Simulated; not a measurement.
# Se4Pd2O10, r2SCAN: a self-consistent calculation at fixed positions

Program: an electronic-structure code (development build), plane waves with its own PAW datasets. The cell matches entry 4333284 of the Crystallography Open Database, at 0.992 times its volume per atom.

## Input

Lengths are in Å, energies in eV and positions fractional. Keys for the starting density, mixing and convergence are left out.

```yaml
crystal:
  lattice:
    - [0.0, 5.534816, 0.0]
    - [6.082115, -2.767408, 0.0]
    - [2.206826, 0.0, -6.832446]
  atoms:
    - { symbol: Se, position: [0.45063, 0.72288, 0.3207] }
    - { symbol: Se, position: [0.72775, 0.27712, 0.1793] }
    - { symbol: Se, position: [0.54937, 0.27712, 0.6793] }
    - { symbol: Se, position: [0.27225, 0.72288, 0.8207] }
    - { symbol: Pd, position: [0.0, 0.0, 0.5] }
    - { symbol: Pd, position: [0.0, 0.0, 0.0] }
    - { symbol: O, position: [0.6414, 0.7428, 0.5029] }
    - { symbol: O, position: [0.8986, 0.2572, 0.9971] }
    - { symbol: O, position: [0.3586, 0.2572, 0.4971] }
    - { symbol: O, position: [0.1014, 0.7428, 0.0029] }
    - { symbol: O, position: [0.4484, 0.0, 0.25] }
    - { symbol: O, position: [0.5516, 0.0, 0.75] }
    - { symbol: O, position: [0.6422, 0.742, 0.1313] }
    - { symbol: O, position: [0.9002, 0.258, 0.3687] }
    - { symbol: O, position: [0.3578, 0.258, 0.8687] }
    - { symbol: O, position: [0.0998, 0.742, 0.6313] }
kpoints:
  mp_grid: { grid: [4, 3, 3], shift: [0.0, 0.5, 0.5] }
magnetization:
  spin_polarized: false
scf:
  occupations: { method: fermi_dirac }
  lower_state_search: "off"
hamiltonian:
  pseudopotentials: { kind: paw }
  xc: r2scan
basis:
  ecutwfc: 500
```

## Result

- Free energy: -41554.8725 eV per cell, -2597.1795 eV per atom (its zero depends on the PAW datasets)
- Energy extrapolated to zero smearing: -41554.8722 eV per cell
- Valence electrons: 160
- k-points at the start of the run: 19
- Spin: not polarised

Electrons near each atom are the smooth valence density's integral over a sphere (radii in Å: Se 1.40, Pd 1.40, O 0.95). The spheres may overlap, only waves up to 11 Å⁻¹ are summed, and the values aren't ionic charges.

| Atom | Electrons |
|---|---|
| Se 1 | 16.68 |
| Se 2 | 16.68 |
| Se 3 | 16.68 |
| Se 4 | 16.68 |
| Pd 5 | 17.50 |
| Pd 6 | 17.50 |
| O 7 | 5.80 |
| O 8 | 5.80 |
| O 9 | 5.80 |
| O 10 | 5.80 |
| O 11 | 5.82 |
| O 12 | 5.82 |
| O 13 | 5.81 |
| O 14 | 5.81 |
| O 15 | 5.81 |
| O 16 | 5.81 |

Long-wave Fourier components of the smooth valence density, as its integral over the cell times exp(-iG·r), in electrons:

| h k l | d, Å | Re | Im |
|---|---|---|---|
| 0 1 0 | 5.788 | 30.9 | 0.00 |
| 1 0 0 | 4.993 | -5.29 | 0.00 |
| 1 -1 0 | 4.993 | -5.29 | 0.00 |
| 1 0 1 | 4.313 | 35.9 | 0.00 |
| 1 -1 -1 | 4.313 | -35.9 | 0.00 |
| 1 0 -1 | 3.799 | -8.34 | 0.00 |
| 1 -1 1 | 3.799 | 8.34 | 0.00 |
| 0 1 2 | 3.441 | 4.74 | 0.00 |
| 0 0 2 | 3.416 | 4.61 | 0.00 |
| 1 1 1 | 3.196 | -22.1 | 0.00 |
| 1 -2 -1 | 3.196 | 22.1 | 0.00 |
| 1 1 0 | 3.165 | 44.0 | 0.00 |
| 1 -2 0 | 3.165 | 44.0 | 0.00 |
| 1 0 2 | 3.012 | 70.7 | 0.00 |

This state isn't known to be the ground state.
